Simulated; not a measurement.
# SrCl2, PBE: a self-consistent calculation at fixed positions

Program: an electronic-structure code (development build), plane waves with its own PAW datasets. The cell is strained, with displaced atoms. It was generated, and needn't be a real material.

## Input

Lengths are in Å, energies in eV and positions fractional. Keys for the starting density, mixing and convergence are left out.

```yaml
crystal:
  lattice:
    - [-0.067293, 3.476521, 3.372089]
    - [3.568356, -0.108453, 3.413249]
    - [3.480248, 3.429572, -0.020344]
  atoms:
    - { symbol: Sr, position: [0.949798, 0.045531, 0.001049] }
    - { symbol: Cl, position: [0.371954, 0.301792, 0.153724] }
    - { symbol: Cl, position: [0.801877, 0.739775, 0.745653] }
kpoints:
  mp_grid: { grid: [5, 5, 5], shift: [0.0, 0.0, 0.0] }
magnetization:
  spin_polarized: false
scf:
  occupations: { method: fermi_dirac }
  lower_state_search: "off"
hamiltonian:
  pseudopotentials: { kind: paw }
  xc: pbe
basis:
  ecutwfc: 420
```

## Result

- Free energy: -5709.6314 eV per cell, -1903.2105 eV per atom (its zero depends on the PAW datasets)
- Energy extrapolated to zero smearing: -5709.6314 eV per cell
- Valence electrons: 24
- k-points at the start of the run: 63
- Spin: not polarised

Electrons near each atom are the smooth valence density's integral over a sphere (radii in Å: Sr 1.40, Cl 1.28). The spheres may overlap, only waves up to 11 Å⁻¹ are summed, and the values aren't ionic charges.

| Atom | Electrons |
|---|---|
| Sr 1 | 8.14 |
| Cl 2 | 6.35 |
| Cl 3 | 6.28 |

Long-wave Fourier components of the smooth valence density, as its integral over the cell times exp(-iG·r), in electrons:

| h k l | d, Å | Re | Im |
|---|---|---|---|
| 0 1 0 | 4.117 | 4.11 | -1.51 |
| 1 0 0 | 4.051 | 4.00 | 3.02 |
| 0 0 1 | 3.985 | 8.73 | 0.82 |
| 1 1 1 | 3.953 | 7.17 | -0.29 |
| 0 1 1 | 3.555 | -3.30 | -3.27 |
| 1 0 1 | 3.504 | -3.19 | 3.69 |
| 1 1 0 | 3.402 | -0.64 | 5.02 |
| 1 -1 0 | 2.552 | 7.98 | -0.13 |
| 1 2 1 | 2.465 | 7.66 | -3.19 |
| 0 1 -1 | 2.463 | 7.47 | -2.92 |
| 1 0 -1 | 2.451 | 6.16 | -2.19 |
| 1 1 2 | 2.443 | 8.39 | -0.16 |
| 2 1 1 | 2.420 | 6.02 | -2.45 |
| 0 2 1 | 2.165 | 2.63 | -1.48 |

This state isn't known to be the ground state.
